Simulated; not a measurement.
# F6ReK, a composed functional: a self-consistent calculation at fixed positions

Program: an electronic-structure code (development build), plane waves with its own PAW datasets. The cell is a known structure type with other elements put in, at an estimated volume. It was generated, and needn't be a real material.

## Input

Lengths are in Å, energies in eV and positions fractional. Keys for the starting density, mixing and convergence are left out.

```yaml
crystal:
  lattice:
    - [3.66548204, 2.11626716, 2.40476898]
    - [-3.66548204, 2.11626716, 2.40476898]
    - [0.0, -4.23253432, 2.40476898]
  atoms:
    - { symbol: F, position: [0.269, 0.269, 0.918] }
    - { symbol: F, position: [0.918, 0.269, 0.269] }
    - { symbol: F, position: [0.269, 0.918, 0.269] }
    - { symbol: F, position: [0.731, 0.731, 0.082] }
    - { symbol: F, position: [0.082, 0.731, 0.731] }
    - { symbol: F, position: [0.731, 0.082, 0.731] }
    - { symbol: Re, position: [0.0, 0.0, 0.0] }
    - { symbol: K, position: [0.5, 0.5, 0.5] }
kpoints:
  mp_grid: { grid: [2, 2, 2], shift: [0, 0, 0] }
magnetization:
  spin_polarized: false
scf:
  occupations: { method: fermi_dirac }
hamiltonian:
  pseudopotentials: { kind: paw }
  xc:
    exchange: pbe
    correlation: pbe
    exx: { coeff: 0.36, omega: 0.338 }
basis:
  ecutwfc: 420
```

## Result

The hybrid ran on the mesh above. Its free energy and density were then corrected to a 4×4×4 mesh, by adding the change that a PBE run showed between the two meshes.

- Free energy: -17258.0634 eV per cell, -2157.2579 eV per atom (its zero depends on the PAW datasets)
- Valence electrons: 66
- k-points at the start of the run: 4
- Spin: not polarised

Electrons near each atom are the smooth valence density's integral over a sphere (radii in Å: F 0.96, Re 1.40, K 1.40). The spheres may overlap, only waves up to 11 Å⁻¹ are summed, and the values aren't ionic charges.

| Atom | Electrons |
|---|---|
| F 1 | 6.82 |
| F 2 | 6.82 |
| F 3 | 6.82 |
| F 4 | 6.82 |
| F 5 | 6.82 |
| F 6 | 6.82 |
| Re 7 | 15.08 |
| K 8 | 7.82 |

Long-wave Fourier components of the smooth valence density, as the integral over the cell of the density times exp(-iG·r), in electrons:

| h k l | d, Å | Re | Im |
|---|---|---|---|
| 0 1 0 | 4.766 | 12.3 | 0.00 |
| 1 0 0 | 4.766 | 12.3 | 0.00 |
| 0 0 1 | 4.766 | 12.3 | 0.00 |
| 1 -1 0 | 3.666 | 13.1 | 0.00 |
| 1 0 -1 | 3.666 | 13.1 | 0.00 |
| 0 1 -1 | 3.666 | 13.1 | 0.00 |
| 0 1 1 | 3.136 | 11.1 | 0.00 |
| 1 0 1 | 3.136 | 11.1 | 0.00 |
| 1 1 0 | 3.136 | 11.1 | 0.00 |
| 1 1 -1 | 2.906 | 13.7 | 0.00 |
| 1 -1 1 | 2.906 | 13.7 | 0.00 |
| 1 -1 -1 | 2.906 | 13.7 | 0.00 |
| 1 1 1 | 2.405 | -25.5 | 0.00 |
| 0 2 0 | 2.383 | -3.67 | 0.00 |

A later search on this cell and these settings reached a state 49 meV per atom lower, so the state above isn't the ground state.
